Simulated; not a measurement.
# K4O6Pb4, r2SCAN: a self-consistent calculation at fixed positions

Program: an electronic-structure code (development build), plane waves with its own PAW datasets. The cell is strained, with displaced atoms. It was generated, and needn't be a real material.

## Input

Lengths are in Å, energies in eV and positions fractional. Keys for the starting density, mixing and convergence are left out.

```yaml
crystal:
  lattice:
    - [-4.447143, 4.206313, 3.973879]
    - [4.583327, -4.365482, 4.269232]
    - [4.236611, 4.15495, -4.133048]
  atoms:
    - { symbol: K, position: [0.047835, 0.03893, 0.03792] }
    - { symbol: K, position: [0.498689, 0.993928, 0.447046] }
    - { symbol: K, position: [0.439002, 0.467898, 0.984228] }
    - { symbol: K, position: [0.982423, 0.445194, 0.495387] }
    - { symbol: O, position: [0.252575, 0.542638, 0.28301] }
    - { symbol: O, position: [0.726568, 0.935318, 0.199142] }
    - { symbol: O, position: [0.284197, 0.248479, 0.53774] }
    - { symbol: O, position: [0.206933, 0.750205, 0.948348] }
    - { symbol: O, position: [0.542038, 0.29343, 0.257341] }
    - { symbol: O, position: [0.943383, 0.183909, 0.718404] }
    - { symbol: Pb, position: [0.486373, 0.494265, 0.499064] }
    - { symbol: Pb, position: [0.498842, 0.973072, 0.979791] }
    - { symbol: Pb, position: [0.982122, 0.504427, 0.013685] }
    - { symbol: Pb, position: [0.959012, 0.969092, 0.462333] }
kpoints:
  mp_grid: { grid: [3, 3, 3], shift: [0.0, 0.0, 0.5] }
magnetization:
  spin_polarized: false
scf:
  occupations: { method: fermi_dirac }
  lower_state_search: "off"
hamiltonian:
  pseudopotentials: { kind: paw }
  xc: r2scan
basis:
  ecutwfc: 500
```

## Result

- Free energy: -57267.4393 eV per cell, -4090.5314 eV per atom (its zero depends on the PAW datasets)
- Energy extrapolated to zero smearing: -57267.4393 eV per cell
- Valence electrons: 128
- k-points at the start of the run: 14
- Spin: not polarised

Electrons near each atom are the smooth valence density's integral over a sphere (radii in Å: K 1.40, O 0.95, Pb 1.40). The spheres may overlap, only waves up to 11 Å⁻¹ are summed, and the values aren't ionic charges.

| Atom | Electrons |
|---|---|
| K 1 | 7.86 |
| K 2 | 7.88 |
| K 3 | 7.87 |
| K 4 | 7.87 |
| O 5 | 5.69 |
| O 6 | 5.80 |
| O 7 | 5.68 |
| O 8 | 5.68 |
| O 9 | 5.59 |
| O 10 | 5.60 |
| Pb 11 | 12.20 |
| Pb 12 | 12.21 |
| Pb 13 | 12.00 |
| Pb 14 | 12.32 |

Long-wave Fourier components of the smooth valence density, as the integral over the cell of the density times exp(-iG·r), in electrons:

| h k l | d, Å | Re | Im |
|---|---|---|---|
| 1 -1 0 | 6.211 | 0.89 | 12.7 |
| 0 1 0 | 6.110 | 0.57 | -8.56 |
| 0 1 -1 | 5.976 | -0.42 | 12.6 |
| 1 0 -1 | 5.926 | -1.08 | -10.5 |
| 0 0 1 | 5.919 | -0.70 | -13.8 |
| 1 0 0 | 5.757 | -1.11 | -8.63 |
| 1 -1 -1 | 4.404 | -23.3 | -0.70 |
| 1 -1 1 | 4.175 | -23.1 | -3.62 |
| 1 1 -1 | 4.118 | -23.6 | -4.65 |
| 1 -2 0 | 3.645 | 4.95 | 14.5 |
| 1 -2 1 | 3.549 | -4.51 | -7.75 |
| 2 -1 -1 | 3.518 | -3.21 | 4.30 |
| 0 2 -1 | 3.513 | -5.05 | 9.94 |
| 0 1 1 | 3.478 | 4.51 | 10.5 |

This state isn't known to be the ground state.
